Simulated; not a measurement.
# P4Fe2Mn2Ti4Se4, PBE: a self-consistent calculation at fixed positions

Program: an electronic-structure code (development build), plane waves with its own PAW datasets. The cell is a stack of two films. It was generated, and needn't be a real material.

## Input

Lengths are in Å, energies in eV and positions fractional. Keys for the starting density, mixing and convergence are left out.

```yaml
crystal:
  lattice:
    - [3.314211, 7.9e-05, -0.054807]
    - [-0.000136, -5.60665, 0.055011]
    - [-0.231453, -0.135564, 14.183078]
  atoms:
    - { symbol: P, position: [0.934384, 0.219137, 0.064761] }
    - { symbol: P, position: [0.432618, 0.713138, 0.329709] }
    - { symbol: Fe, position: [0.924792, 0.714094, 0.054642], spin: 4.0 }
    - { symbol: Fe, position: [0.424913, 0.217529, 0.344687], spin: 4.0 }
    - { symbol: P, position: [0.927823, 0.206791, 0.231482] }
    - { symbol: P, position: [0.425149, 0.71501, 0.162805] }
    - { symbol: Mn, position: [0.944552, 0.713146, 0.248176], spin: 4.5 }
    - { symbol: Mn, position: [0.428868, 0.21298, 0.148938], spin: 4.5 }
    - { symbol: Ti, position: [0.122253, 0.240366, 0.484609], spin: 1.0 }
    - { symbol: Ti, position: [0.61222, 0.236363, 0.744558], spin: 1.0 }
    - { symbol: Ti, position: [0.134748, 0.735058, 0.481655], spin: 1.0 }
    - { symbol: Ti, position: [0.624232, 0.733633, 0.745977], spin: 1.0 }
    - { symbol: Se, position: [0.615564, 0.482685, 0.573186] }
    - { symbol: Se, position: [0.112842, 0.492465, 0.835598] }
    - { symbol: Se, position: [0.124718, 0.986453, 0.657083] }
    - { symbol: Se, position: [0.607308, 0.983791, 0.926824] }
kpoints:
  mp_grid: { grid: [5, 3, 2], shift: [0.5, 0.5, 0.0] }
magnetization:
  spin_polarized: true
scf:
  occupations: { method: fermi_dirac, width: 0.0485 }
hamiltonian:
  pseudopotentials: { kind: paw }
  xc: pbe
basis:
  ecutwfc: 420
```

## Result

- Free energy: -51656.0784 eV per cell, -3228.5049 eV per atom (its zero depends on the PAW datasets)
- Energy extrapolated to zero smearing: -51656.0223 eV per cell
- Valence electrons: 194
- k-points at the start of the run: 16
- Spin: collinear
- Total spin moment of the cell: about 4.0 μB

Electrons near each atom are the smooth valence density's integral over a sphere (radii in Å: P 1.39, Fe 1.40, Mn 1.40, Ti 1.40, Se 1.40). The spheres may overlap, only waves up to 11 Å⁻¹ are summed, and the values aren't ionic charges. The spin moments are the program's own, from other spheres that don't overlap.

| Atom | Electrons | Spin moment, μB |
|---|---|---|
| P 1 | 5.19 | 0.00 |
| P 2 | 5.46 | -0.02 |
| Fe 3 | 15.53 | 2.31 |
| Fe 4 | 15.74 | 1.86 |
| P 5 | 5.53 | -0.02 |
| P 6 | 5.51 | -0.04 |
| Mn 7 | 16.01 | 0.50 |
| Mn 8 | 16.00 | -0.22 |
| Ti 9 | 11.13 | -0.41 |
| Ti 10 | 11.07 | -0.02 |
| Ti 11 | 10.98 | 0.04 |
| Ti 12 | 11.15 | -0.01 |
| Se 13 | 15.36 | 0.00 |
| Se 14 | 15.24 | 0.01 |
| Se 15 | 15.36 | 0.00 |
| Se 16 | 14.92 | 0.02 |

Long-wave Fourier components of the smooth valence density, as its integral over the cell times exp(-iG·r), in electrons:

| h k l | d, Å | Re | Im |
|---|---|---|---|
| 0 0 1 | 14.175 | -4.46 | 1.51 |
| 0 0 2 | 7.088 | -12.8 | -10.6 |
| 0 1 0 | 5.606 | -0.75 | 0.28 |
| 0 1 1 | 5.248 | 4.94 | 10.5 |
| 0 1 -1 | 5.179 | 11.5 | 12.6 |
| 0 0 3 | 4.725 | -8.72 | -1.78 |
| 0 1 2 | 4.439 | 5.30 | 2.10 |
| 0 1 -2 | 4.356 | -5.37 | 5.68 |
| 0 1 3 | 3.648 | 20.6 | 7.00 |
| 0 1 -3 | 3.579 | 34.0 | 6.07 |
| 0 0 4 | 3.544 | 5.08 | -7.82 |
| 1 0 0 | 3.313 | -1.14 | -2.75 |
| 1 0 -1 | 3.250 | 9.64 | 19.7 |
| 1 0 1 | 3.203 | -6.67 | 14.5 |

A later search on this cell and these settings reached a state 3.3 meV per atom lower, so the state above isn't the ground state.
